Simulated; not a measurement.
# Y2O4Cu2, HSE06: a self-consistent calculation at fixed positions

Program: an electronic-structure code (development build), plane waves with its own PAW datasets. The cell matches entry 1531596 of the Crystallography Open Database, at 1.002 times its volume per atom.

## Input

Lengths are in Å, energies in eV and positions fractional. Keys for the starting density, mixing and convergence are left out.

```yaml
crystal:
  lattice:
    - [1.770273, 3.066199, 0.0]
    - [-1.770273, 3.066199, 0.0]
    - [0.0, 0.0, 11.408948]
  atoms:
    - { symbol: "Y", position: [0.0, 0.0, 0.0] }
    - { symbol: "Y", position: [0.0, 0.0, 0.5] }
    - { symbol: O, position: [0.3333, 0.3334, 0.0905] }
    - { symbol: O, position: [0.6666, 0.6667, 0.5905] }
    - { symbol: O, position: [0.3333, 0.3334, 0.4095] }
    - { symbol: O, position: [0.6667, 0.6667, 0.9095] }
    - { symbol: Cu, position: [0.3333, 0.3334, 0.25] }
    - { symbol: Cu, position: [0.6666, 0.6667, 0.75] }
kpoints:
  mp_grid: { grid: [4, 4, 1], shift: [0, 0, 0] }
magnetization:
  spin_polarized: false
scf:
  occupations: { method: fermi_dirac, width: 0.0711 }
hamiltonian:
  pseudopotentials: { kind: paw }
  xc: hse06
basis:
  ecutwfc: 420
```

## Result

The hybrid ran on the mesh above. Its free energy and density were then corrected to a 6×6×2 mesh, by adding the change that a PBE run showed between the two meshes.

- Free energy: -23229.4686 eV per cell, -2903.6836 eV per atom (its zero depends on the PAW datasets)
- Valence electrons: 84
- k-points at the start of the run: 10
- Spin: not polarised

Electrons near each atom are the smooth valence density's integral over a sphere (radii in Å: Y 1.40, O 0.95, Cu 1.40). The spheres may overlap, only waves up to 11 Å⁻¹ are summed, and the values aren't ionic charges.

| Atom | Electrons |
|---|---|
| Y 1 | 8.97 |
| Y 2 | 8.97 |
| O 3 | 5.78 |
| O 4 | 5.78 |
| O 5 | 5.78 |
| O 6 | 5.78 |
| Cu 7 | 19.09 |
| Cu 8 | 19.09 |

Long-wave Fourier components of the smooth valence density, as its integral over the cell times exp(-iG·r), in electrons:

| h k l | d, Å | Re | Im |
|---|---|---|---|
| 0 0 2 | 5.705 | -8.37 | 0.00 |
| 0 1 0 | 3.066 | -13.3 | 0.01 |
| 1 0 0 | 3.066 | -13.3 | -0.01 |
| 1 1 0 | 3.066 | -13.3 | 0.00 |
| 0 1 1 | 2.961 | -33.5 | 0.01 |
| 0 1 -1 | 2.961 | 33.5 | -0.01 |
| 1 0 1 | 2.961 | -33.5 | -0.01 |
| 1 0 -1 | 2.961 | 33.5 | 0.01 |
| 1 1 1 | 2.961 | 33.5 | 0.00 |
| 1 1 -1 | 2.961 | -33.5 | 0.00 |
| 0 0 4 | 2.852 | 27.3 | 0.00 |
| 0 1 2 | 2.701 | 19.6 | 0.00 |
| 0 1 -2 | 2.701 | 19.6 | 0.00 |
| 1 0 2 | 2.701 | 19.6 | 0.01 |

This state isn't known to be the ground state.
